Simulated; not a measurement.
# NiFe, PBE: a self-consistent calculation at fixed positions

Program: an electronic-structure code (development build), plane waves with its own PAW datasets. The cell is a known structure type with other elements put in, at an estimated volume. It was generated, and needn't be a real material.

## Input

Lengths are in Å, energies in eV and positions fractional. Keys for the starting density, mixing and convergence are left out.

```yaml
crystal:
  lattice:
    - [2.55550135, 0.0, 0.0]
    - [0.0, 2.55550135, 0.0]
    - [0.0, 0.0, 3.61402466]
  atoms:
    - { symbol: Ni, position: [0.0, 0.0, 0.0], spin: 1.19, spin_axis: [-0.68209, 0.72676, 0.08111] }
    - { symbol: Fe, position: [0.5, 0.5, 0.5], spin: 2.38, spin_axis: [0.19398, 0.84641, 0.49594] }
kpoints:
  mp_grid: { grid: [7, 7, 5], shift: [0.5, 0.5, 0.5] }
magnetization:
  noncollinear: true
  spin_orbit: false
scf:
  occupations: { method: gaussian, width: 0.0575 }
hamiltonian:
  pseudopotentials: { kind: paw }
  xc: pbe
basis:
  ecutwfc: 420
```

## Result

The moments were held by a constraint that the input above leaves out: spin_locking {"lock_directions": true}.

- Free energy: -10320.2137 eV per cell, -5160.1069 eV per atom (its zero depends on the PAW datasets)
- Energy extrapolated to zero smearing: -10320.2130 eV per cell
- Valence electrons: 34
- k-points at the start of the run: 30
- Spin: spinor wavefunctions
- Total spin moment of the cell: about (0.2, 2.7, 1.4) μB

Electrons near each atom are the smooth valence density's integral over a sphere (radii in Å: Ni 1.38, Fe 1.40). The spheres may overlap, only waves up to 11 Å⁻¹ are summed, and the values aren't ionic charges. The spin moments are the program's own, under a smooth weight round each atom that overlaps its neighbours', so an atom can show some of a neighbour's spin and they needn't add up to the total.

| Atom | Electrons | Spin moment (x, y, z), μB |
|---|---|---|
| Ni 1 | 17.89 | -0.36, 0.43, 0.07 |
| Fe 2 | 15.84 | 0.51, 2.22, 1.30 |

Long-wave Fourier components of the smooth valence density, as its integral over the cell times exp(-iG·r), in electrons:

| h k l | d, Å | Re | Im |
|---|---|---|---|
| 0 0 1 | 3.614 | 2.18 | 0.00 |
| 0 1 0 | 2.555 | 2.20 | 0.00 |
| 1 0 0 | 2.555 | 2.20 | 0.00 |
| 0 1 1 | 2.087 | 19.5 | 0.00 |
| 0 1 -1 | 2.087 | 19.5 | 0.00 |
| 1 0 1 | 2.087 | 19.5 | 0.00 |
| 1 0 -1 | 2.087 | 19.5 | 0.00 |
| 1 1 0 | 1.807 | 17.0 | 0.00 |
| 1 -1 0 | 1.807 | 17.0 | 0.00 |
| 0 0 2 | 1.807 | 17.1 | 0.00 |
| 1 1 1 | 1.616 | 1.94 | 0.00 |
| 1 1 -1 | 1.616 | 1.94 | 0.00 |
| 1 -1 1 | 1.616 | 1.94 | 0.00 |
| 1 -1 -1 | 1.616 | 1.94 | 0.00 |
